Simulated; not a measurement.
# Na2In2Au2, a composed functional: a self-consistent calculation at fixed positions

Program: an electronic-structure code (development build), plane waves with its own PAW datasets. The cell is a known structure type with other elements put in, at an estimated volume. It was generated, and needn't be a real material.

## Input

Lengths are in Å, energies in eV and positions fractional. Keys for the starting density, mixing and convergence are left out.

```yaml
crystal:
  lattice:
    - [-2.337457, 3.825987, 3.980866]
    - [4.674914, 0.0, 0.0]
    - [2.337457, 3.825987, -3.980866]
  atoms:
    - { symbol: Na, position: [0.5913, 0.5913, 0.4087] }
    - { symbol: Na, position: [0.2201, 0.7201, 0.7799] }
    - { symbol: In, position: [0.64643, 0.32323, 0.99997] }
    - { symbol: In, position: [3.0e-05, 0.32323, 0.35357] }
    - { symbol: Au, position: [0.2028, 0.0, 0.2028] }
    - { symbol: Au, position: [0.7972, 0.0, 0.7972] }
kpoints:
  mp_grid: { grid: [2, 3, 2], shift: [0, 0, 0] }
magnetization:
  spin_polarized: false
scf:
  occupations: { method: fermi_dirac }
hamiltonian:
  pseudopotentials: { kind: paw }
  xc:
    exchange: pbe
    correlation: pbe
    exx: { coeff: 0.196, omega: 0.13 }
basis:
  ecutwfc: 420
```

## Result

The hybrid ran on the mesh above. Its free energy and density were then corrected to a 3×5×3 mesh, by adding the change that a PBE run showed between the two meshes.

- Free energy: -40479.6461 eV per cell, -6746.6077 eV per atom (its zero depends on the PAW datasets)
- Valence electrons: 82
- k-points at the start of the run: 6
- Spin: not polarised

Electrons near each atom are the smooth valence density's integral over a sphere (radii in Å: Na 1.40, In 1.40, Au 1.40). The spheres may overlap, only waves up to 11 Å⁻¹ are summed, and the values aren't ionic charges.

| Atom | Electrons |
|---|---|
| Na 1 | 8.27 |
| Na 2 | 8.25 |
| In 3 | 11.56 |
| In 4 | 11.56 |
| Au 5 | 17.87 |
| Au 6 | 17.87 |

Long-wave Fourier components of the smooth valence density, as its integral over the cell times exp(-iG·r), in electrons:

| h k l | d, Å | Re | Im |
|---|---|---|---|
| 0 0 1 | 5.517 | 8.59 | -5.09 |
| 1 0 0 | 5.517 | 8.59 | 5.09 |
| 0 1 0 | 4.031 | 13.0 | -5.49 |
| 1 -1 -1 | 4.031 | 13.0 | -5.47 |
| 0 1 1 | 3.989 | 0.08 | -0.02 |
| 1 -1 0 | 3.989 | 0.08 | 0.02 |
| 1 0 -1 | 3.981 | 13.6 | 5.32 |
| 1 0 1 | 3.826 | -19.7 | 0.00 |
| 0 1 -1 | 2.818 | 18.9 | -8.56 |
| 1 1 0 | 2.818 | 18.9 | -8.56 |
| 1 -1 -2 | 2.818 | 18.9 | -8.55 |
| 2 -1 -1 | 2.818 | 18.9 | -8.55 |
| 0 1 2 | 2.775 | -20.9 | -17.4 |
| 1 1 1 | 2.775 | -20.9 | 17.4 |

This state isn't known to be the ground state.
